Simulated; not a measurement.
# ReBr5K2, PBE: a self-consistent calculation at fixed positions

Program: an electronic-structure code (development build), plane waves with its own PAW datasets. The cell is a crystal's, with a point defect. It was generated, and needn't be a real material.

## Input

Lengths are in Å, energies in eV and positions fractional. Keys for the starting density, mixing and convergence are left out.

```yaml
crystal:
  lattice:
    - [-0.017768, 5.271837, 5.253063]
    - [5.251468, 0.005417, 5.229878]
    - [5.271202, 5.268386, -0.014317]
  atoms:
    - { symbol: Re, position: [0.985171, 0.003258, 0.954596] }
    - { symbol: Br, position: [0.773093, 0.228873, 0.218858] }
    - { symbol: Br, position: [0.259037, 0.777474, 0.759566] }
    - { symbol: Br, position: [0.752165, 0.202695, 0.769488] }
    - { symbol: Br, position: [0.312448, 0.215046, 0.752674] }
    - { symbol: Br, position: [0.769146, 0.777133, 0.173287] }
    - { symbol: K, position: [0.222597, 0.248823, 0.275361] }
    - { symbol: K, position: [0.818651, 0.734576, 0.703443] }
kpoints:
  mp_grid: { grid: [3, 3, 3], shift: [0.5, 0.0, 0.5] }
magnetization:
  spin_polarized: false
scf:
  occupations: { method: fermi_dirac }
  lower_state_search: "off"
hamiltonian:
  pseudopotentials: { kind: paw }
  xc: pbe
basis:
  ecutwfc: 420
```

## Result

- Free energy: -27864.1425 eV per cell, -3483.0178 eV per atom (its zero depends on the PAW datasets)
- Energy extrapolated to zero smearing: -27863.9811 eV per cell
- Valence electrons: 68
- k-points at the start of the run: 14
- Spin: not polarised

Electrons near each atom are the smooth valence density's integral over a sphere (radii in Å: Re 1.40, Br 1.40, K 1.40). The spheres may overlap, only waves up to 11 Å⁻¹ are summed, and the values aren't ionic charges.

| Atom | Electrons |
|---|---|
| Re 1 | 13.97 |
| Br 2 | 6.09 |
| Br 3 | 6.29 |
| Br 4 | 6.36 |
| Br 5 | 6.04 |
| Br 6 | 6.25 |
| K 7 | 7.77 |
| K 8 | 7.78 |

Long-wave Fourier components of the smooth valence density, as its integral over the cell times exp(-iG·r), in electrons:

| h k l | d, Å | Re | Im |
|---|---|---|---|
| 1 0 0 | 6.093 | 16.0 | 6.69 |
| 0 0 1 | 6.088 | 13.8 | 9.82 |
| 1 1 1 | 6.066 | 10.9 | 9.81 |
| 0 1 0 | 6.057 | 17.6 | -5.91 |
| 0 1 1 | 5.270 | 3.38 | 4.69 |
| 1 0 1 | 5.267 | 12.6 | 5.52 |
| 1 1 0 | 5.248 | 3.46 | 4.56 |
| 1 0 -1 | 3.732 | 8.94 | 1.52 |
| 1 1 2 | 3.726 | 15.1 | 8.06 |
| 1 -1 0 | 3.725 | 16.6 | -0.99 |
| 2 1 1 | 3.721 | 16.4 | 3.14 |
| 0 1 -1 | 3.715 | 18.3 | -4.00 |
| 1 2 1 | 3.706 | 9.40 | 5.79 |
| 1 -1 -1 | 3.183 | 1.17 | 3.56 |

This state isn't known to be the ground state.
